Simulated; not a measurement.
# F6KVCs2, a composed functional: a self-consistent calculation at fixed positions

Program: an electronic-structure code (development build), plane waves with its own PAW datasets. The cell is strained, with displaced atoms. It was generated, and needn't be a real material.

## Input

Lengths are in Å, energies in eV and positions fractional. Keys for the starting density, mixing and convergence are left out.

```yaml
crystal:
  lattice:
    - [-0.031067, 4.526685, 4.511894]
    - [4.576536, -0.038246, 4.519074]
    - [4.526149, 4.483478, 0.01214]
  atoms:
    - { symbol: F, position: [0.788988, 0.203838, 0.216538] }
    - { symbol: F, position: [0.203295, 0.789764, 0.213999] }
    - { symbol: F, position: [0.200619, 0.794159, 0.788406] }
    - { symbol: F, position: [0.788942, 0.216132, 0.776012] }
    - { symbol: F, position: [0.207206, 0.226517, 0.775742] }
    - { symbol: F, position: [0.79059, 0.783099, 0.215382] }
    - { symbol: K, position: [0.499039, 0.499777, 0.497951] }
    - { symbol: V, position: [0.009651, 0.003451, 0.996299] }
    - { symbol: Cs, position: [0.255756, 0.248893, 0.24716] }
    - { symbol: Cs, position: [0.737608, 0.753344, 0.764637] }
kpoints:
  mp_grid: { grid: [4, 4, 4], shift: [0.0, 0.0, 0.0] }
magnetization:
  spin_polarized: false
scf:
  occupations: { method: methfessel_paxton, width: 0.0142 }
  lower_state_search: "off"
hamiltonian:
  pseudopotentials: { kind: paw }
  xc:
    exchange: { pbe: { weight: 1.0, kappa: 1.027, mu: 0.1078 } }
    correlation: pbesol
basis:
  ecutwfc: 420
```

## Result

- Free energy: -20339.1211 eV per cell, -2033.9121 eV per atom (its zero depends on the PAW datasets)
- Energy extrapolated to zero smearing: -20339.1210 eV per cell
- Valence electrons: 82
- k-points at the start of the run: 36
- Spin: not polarised

Electrons near each atom are the smooth valence density's integral over a sphere (radii in Å: F 0.96, K 1.40, V 1.40, Cs 1.40). The spheres may overlap, only waves up to 11 Å⁻¹ are summed, and the values aren't ionic charges.

| Atom | Electrons |
|---|---|
| F 1 | 6.70 |
| F 2 | 6.72 |
| F 3 | 6.71 |
| F 4 | 6.69 |
| F 5 | 6.71 |
| F 6 | 6.69 |
| K 7 | 7.88 |
| V 8 | 13.21 |
| Cs 9 | 6.69 |
| Cs 10 | 6.69 |

Long-wave Fourier components of the smooth valence density, as its integral over the cell times exp(-iG·r), in electrons:

| h k l | d, Å | Re | Im |
|---|---|---|---|
| 0 1 0 | 5.271 | 12.9 | -0.36 |
| 1 0 0 | 5.260 | 13.5 | -0.41 |
| 1 1 1 | 5.213 | 12.8 | -0.51 |
| 0 0 1 | 5.194 | 12.2 | 0.24 |
| 0 1 1 | 4.566 | 20.7 | 0.83 |
| 1 0 1 | 4.524 | 20.3 | -0.05 |
| 1 1 0 | 4.509 | 20.2 | -0.09 |
| 1 -1 0 | 3.243 | 12.6 | -0.38 |
| 1 2 1 | 3.215 | 11.9 | -0.59 |
| 1 0 -1 | 3.202 | 11.8 | -0.71 |
| 2 1 1 | 3.196 | 12.0 | -0.98 |
| 0 1 -1 | 3.192 | 11.0 | 1.14 |
| 1 1 2 | 3.185 | 11.4 | -0.95 |
| 0 2 1 | 2.765 | -0.33 | -0.26 |

This state isn't known to be the ground state.
